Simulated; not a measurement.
# Zn2Mg, a composed functional: a self-consistent calculation at fixed positions

Program: an electronic-structure code (development build), plane waves with its own PAW datasets. The cell is a crystal's, with a point defect. It was generated, and needn't be a real material.

## Input

Lengths are in Å, energies in eV and positions fractional. Keys for the starting density, mixing and convergence are left out.

```yaml
crystal:
  lattice:
    - [-0.012726, 3.47472, 3.54585]
    - [3.524064, -0.015589, 3.548713]
    - [3.524144, 3.477663, -0.015669]
  atoms:
    - { symbol: Zn, position: [0.290405, 0.249613, 0.264902] }
    - { symbol: Zn, position: [0.698808, 0.751494, 0.722722] }
    - { symbol: Mg, position: [0.531445, 0.509604, 0.590032] }
kpoints:
  mp_grid: { grid: [3, 3, 3], shift: [0, 0, 0] }
magnetization:
  spin_polarized: false
scf:
  occupations: { method: fermi_dirac, width: 0.1247 }
hamiltonian:
  pseudopotentials: { kind: paw }
  xc:
    exchange: pbe
    correlation: pbe
    exx: { coeff: 0.171, omega: 0.322 }
basis:
  ecutwfc: 420
```

## Result

The hybrid ran on the mesh above. Its free energy and density were then corrected to a 5×5×5 mesh, by adding the change that a PBE run showed between the two meshes.

- Free energy: -8559.8614 eV per cell, -2853.2871 eV per atom (its zero depends on the PAW datasets)
- Valence electrons: 34
- k-points at the start of the run: 14
- Spin: not polarised

Electrons near each atom are the smooth valence density's integral over a sphere (radii in Å: Zn 1.40, Mg 1.40). The spheres may overlap, only waves up to 11 Å⁻¹ are summed, and the values aren't ionic charges.

| Atom | Electrons |
|---|---|
| Zn 1 | 10.90 |
| Zn 2 | 11.01 |
| Mg 3 | 8.95 |

Long-wave Fourier components of the smooth valence density, as its integral over the cell times exp(-iG·r), in electrons:

| h k l | d, Å | Re | Im |
|---|---|---|---|
| 0 1 0 | 4.075 | -7.80 | 0.48 |
| 0 0 1 | 4.075 | -9.22 | 4.19 |
| 1 0 0 | 4.070 | -13.3 | 1.38 |
| 1 1 1 | 4.051 | 2.49 | 6.42 |
| 1 1 0 | 3.555 | -10.2 | -2.51 |
| 0 1 1 | 3.530 | -12.0 | -5.14 |
| 1 0 1 | 3.484 | -11.1 | -6.47 |
| 1 0 -1 | 2.510 | 21.1 | 2.27 |
| 1 2 1 | 2.501 | 17.8 | -4.06 |
| 0 1 -1 | 2.495 | 20.6 | 2.50 |
| 1 -1 0 | 2.484 | 20.8 | -0.35 |
| 2 1 1 | 2.482 | 14.7 | -4.33 |
| 1 1 2 | 2.475 | 13.8 | -4.91 |
| 1 1 -1 | 2.143 | -7.73 | -1.74 |

This state isn't known to be the ground state.
